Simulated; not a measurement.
# Bi3Ba2, r2SCAN: a self-consistent calculation at fixed positions

Program: an electronic-structure code (development build), plane waves with its own PAW datasets. The cell is strained, with displaced atoms. It was generated, and needn't be a real material.

## Input

Lengths are in Å, energies in eV and positions fractional. Keys for the starting density, mixing and convergence are left out.

```yaml
crystal:
  lattice:
    - [-2.367458, 3.938813, 4.870111]
    - [4.791665, 0.021885, 0.009879]
    - [2.403742, 3.892905, -4.815853]
  atoms:
    - { symbol: Bi, position: [0.985011, 0.910544, 0.985542] }
    - { symbol: Bi, position: [0.670704, 0.398673, 0.698179] }
    - { symbol: Bi, position: [0.28894, 0.525733, 0.294231] }
    - { symbol: Ba, position: [0.728628, 0.238756, 0.27382] }
    - { symbol: Ba, position: [0.286362, 0.787904, 0.708262] }
kpoints:
  mp_grid: { grid: [3, 4, 3], shift: [0.0, 0.5, 0.5] }
magnetization:
  spin_polarized: false
scf:
  occupations: { method: fermi_dirac }
  lower_state_search: "off"
hamiltonian:
  pseudopotentials: { kind: paw }
  xc: r2scan
basis:
  ecutwfc: 500
```

## Result

- Free energy: -49165.8190 eV per cell, -9833.1638 eV per atom (its zero depends on the PAW datasets)
- Energy extrapolated to zero smearing: -49165.7926 eV per cell
- Valence electrons: 65
- k-points at the start of the run: 18
- Spin: not polarised

Electrons near each atom are the smooth valence density's integral over a sphere (radii in Å: Bi 1.40, Ba 1.40). The spheres may overlap, only waves up to 11 Å⁻¹ are summed, and the values aren't ionic charges.

| Atom | Electrons |
|---|---|
| Bi 1 | 12.88 |
| Bi 2 | 12.98 |
| Bi 3 | 12.99 |
| Ba 4 | 7.40 |
| Ba 5 | 7.41 |

Long-wave Fourier components of the smooth valence density, as its integral over the cell times exp(-iG·r), in electrons:

| h k l | d, Å | Re | Im |
|---|---|---|---|
| 1 0 0 | 6.134 | 0.79 | 0.12 |
| 0 0 1 | 6.051 | 2.06 | 0.78 |
| 1 0 -1 | 4.848 | 22.7 | 3.58 |
| 0 1 0 | 4.303 | -8.51 | 0.88 |
| 1 -1 -1 | 4.289 | -8.51 | -3.01 |
| 0 1 1 | 4.104 | 10.8 | 10.2 |
| 1 -1 0 | 4.071 | -1.83 | -5.00 |
| 1 0 1 | 3.916 | 4.32 | -0.39 |
| 1 1 0 | 3.149 | 24.3 | 8.26 |
| 2 -1 -1 | 3.123 | 14.7 | -4.14 |
| 1 -1 -2 | 3.116 | 22.6 | -6.97 |
| 0 1 -1 | 3.111 | 12.5 | 2.43 |
| 2 0 0 | 3.067 | -10.3 | -0.86 |
| 0 0 2 | 3.026 | -11.7 | 0.10 |

This state isn't known to be the ground state.
